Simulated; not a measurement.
# Nd2Ge6Cr2, RPBE: a self-consistent calculation at fixed positions

Program: an electronic-structure code (development build), plane waves with its own PAW datasets. The cell is strained, with displaced atoms. It was generated, and needn't be a real material.

## Input

Lengths are in Å, energies in eV and positions fractional. Keys for the starting density, mixing and convergence are left out.

```yaml
crystal:
  lattice:
    - [6.164918, 0.047349, 0.072582]
    - [-3.041453, 5.285938, -0.0434]
    - [0.067428, -0.007626, 5.829376]
  atoms:
    - { symbol: Nd, position: [0.318935, 0.660545, 0.764174], spin: -3.0 }
    - { symbol: Nd, position: [0.653076, 0.320257, 0.232365], spin: -3.0 }
    - { symbol: Ge, position: [0.20642, 0.37641, 0.247884] }
    - { symbol: Ge, position: [0.791485, 0.193017, 0.757594] }
    - { symbol: Ge, position: [0.597409, 0.826884, 0.259155] }
    - { symbol: Ge, position: [0.804939, 0.607295, 0.745559] }
    - { symbol: Ge, position: [0.213689, 0.83371, 0.26039] }
    - { symbol: Ge, position: [0.384182, 0.204591, 0.748697] }
    - { symbol: Cr, position: [0.997863, 0.020216, 0.996631], spin: 3.0 }
    - { symbol: Cr, position: [0.018538, 0.003017, 0.492062], spin: 3.0 }
  symmetry: { detect: false, time_reversal: true }
kpoints:
  mp_grid: { grid: [4, 4, 3], shift: [0.0, 0.0, 0.0] }
magnetization:
  spin_polarized: true
scf:
  occupations: { method: cold, width: 0.0419 }
  lower_state_search: "off"
hamiltonian:
  pseudopotentials: { kind: paw }
  xc: rpbe
basis:
  ecutwfc: 420
```

## Result

- Free energy: -47254.3791 eV per cell, -4725.4379 eV per atom (its zero depends on the PAW datasets)
- Energy extrapolated to zero smearing: -47254.3792 eV per cell
- Valence electrons: 140
- k-points at the start of the run: 26
- Spin: collinear
- Total spin moment of the cell: about -3.4 μB

Electrons near each atom are the smooth valence density's integral over a sphere (radii in Å: Nd 1.40, Ge 1.40, Cr 1.40). The spheres may overlap, only waves up to 11 Å⁻¹ are summed, and the values aren't ionic charges. The spin moments are the program's own, from other spheres that don't overlap.

| Atom | Electrons | Spin moment, μB |
|---|---|---|
| Nd 1 | 11.62 | -3.33 |
| Nd 2 | 11.61 | -3.26 |
| Ge 3 | 13.14 | -0.02 |
| Ge 4 | 13.13 | -0.03 |
| Ge 5 | 13.11 | -0.02 |
| Ge 6 | 13.10 | -0.02 |
| Ge 7 | 13.19 | -0.02 |
| Ge 8 | 13.15 | -0.03 |
| Cr 9 | 13.47 | 1.80 |
| Cr 10 | 13.54 | 1.62 |

Long-wave Fourier components of the smooth valence density, as its integral over the cell times exp(-iG·r), in electrons:

| h k l | d, Å | Re | Im |
|---|---|---|---|
| 0 0 1 | 5.828 | 1.02 | -0.32 |
| 1 0 0 | 5.366 | 7.95 | -3.68 |
| 0 1 0 | 5.309 | 15.3 | -5.13 |
| 1 -1 0 | 5.295 | 10.9 | -0.85 |
| 1 0 1 | 3.985 | -14.2 | 4.93 |
| 1 -1 1 | 3.962 | 11.2 | 2.99 |
| 0 1 -1 | 3.930 | -11.7 | 2.39 |
| 0 1 1 | 3.919 | 9.18 | -8.99 |
| 1 0 -1 | 3.911 | 13.5 | -0.87 |
| 1 -1 -1 | 3.878 | -13.3 | 3.22 |
| 1 1 0 | 3.090 | 17.6 | -1.89 |
| 2 -1 0 | 3.082 | 20.1 | -5.65 |
| 1 -2 0 | 3.049 | 15.6 | 6.00 |
| 0 0 2 | 2.914 | -50.8 | 3.35 |

This state isn't known to be the ground state. An open f shell has many self-consistent states, and a run often ends in a higher one.
